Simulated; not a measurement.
# Sb2Te4Ni4, PBE: a self-consistent calculation at fixed positions

Program: an electronic-structure code (development build), plane waves with its own PAW datasets. The cell is strained, with displaced atoms. It was generated, and needn't be a real material.

## Input

Lengths are in Å, energies in eV and positions fractional. Keys for the starting density, mixing and convergence are left out.

```yaml
crystal:
  lattice:
    - [3.945509, 0.030856, 0.013717]
    - [-1.946032, 3.387812, 0.028681]
    - [0.054945, 0.164383, 15.14877]
  atoms:
    - { symbol: Sb, position: [0.29165, 0.6338, 0.247259] }
    - { symbol: Sb, position: [0.68508, 0.324101, 0.752428] }
    - { symbol: Te, position: [0.323897, 0.642792, 0.579604] }
    - { symbol: Te, position: [0.664132, 0.35322, 0.092662] }
    - { symbol: Te, position: [0.375322, 0.715239, 0.914206] }
    - { symbol: Te, position: [0.685215, 0.308803, 0.402903] }
    - { symbol: Ni, position: [0.978835, 0.967689, 0.168635] }
    - { symbol: Ni, position: [0.007573, 0.993512, 0.660412] }
    - { symbol: Ni, position: [0.983115, 0.993999, 0.335705] }
    - { symbol: Ni, position: [0.013099, 0.988965, 0.82757] }
kpoints:
  mp_grid: { grid: [5, 5, 2], shift: [0.5, 0.5, 0.5] }
magnetization:
  spin_polarized: false
scf:
  occupations: { method: fermi_dirac }
  lower_state_search: "off"
hamiltonian:
  pseudopotentials: { kind: paw }
  xc: pbe
basis:
  ecutwfc: 420
```

## Result

- Free energy: -64249.6159 eV per cell, -6424.9616 eV per atom (its zero depends on the PAW datasets)
- Energy extrapolated to zero smearing: -64249.5412 eV per cell
- Valence electrons: 166
- k-points at the start of the run: 25
- Spin: not polarised

Electrons near each atom are the smooth valence density's integral over a sphere (radii in Å: Sb 1.40, Te 1.40, Ni 1.38). The spheres may overlap, only waves up to 11 Å⁻¹ are summed, and the values aren't ionic charges.

| Atom | Electrons |
|---|---|
| Sb 1 | 13.28 |
| Sb 2 | 13.24 |
| Te 3 | 14.13 |
| Te 4 | 14.18 |
| Te 5 | 14.11 |
| Te 6 | 14.22 |
| Ni 7 | 18.04 |
| Ni 8 | 17.82 |
| Ni 9 | 18.07 |
| Ni 10 | 17.95 |

Long-wave Fourier components of the smooth valence density, as its integral over the cell times exp(-iG·r), in electrons:

| h k l | d, Å | Re | Im |
|---|---|---|---|
| 0 0 1 | 15.146 | -1.17 | -2.05 |
| 0 0 2 | 7.573 | -35.7 | -0.01 |
| 0 0 3 | 5.049 | -1.65 | 0.61 |
| 0 0 4 | 3.787 | -36.1 | -3.11 |
| 1 0 0 | 3.436 | 29.7 | 2.95 |
| 0 1 0 | 3.402 | 27.8 | 3.89 |
| 1 -1 0 | 3.390 | 24.7 | -1.51 |
| 1 0 1 | 3.363 | 0.10 | -0.55 |
| 1 0 -1 | 3.339 | -9.41 | 3.33 |
| 0 1 1 | 3.335 | -1.57 | 7.42 |
| 1 -1 -1 | 3.312 | 0.17 | -4.39 |
| 1 -1 1 | 3.305 | 0.51 | -3.75 |
| 0 1 -1 | 3.305 | 1.47 | 0.27 |
| 1 0 2 | 3.149 | -32.4 | -3.98 |

This state isn't known to be the ground state.
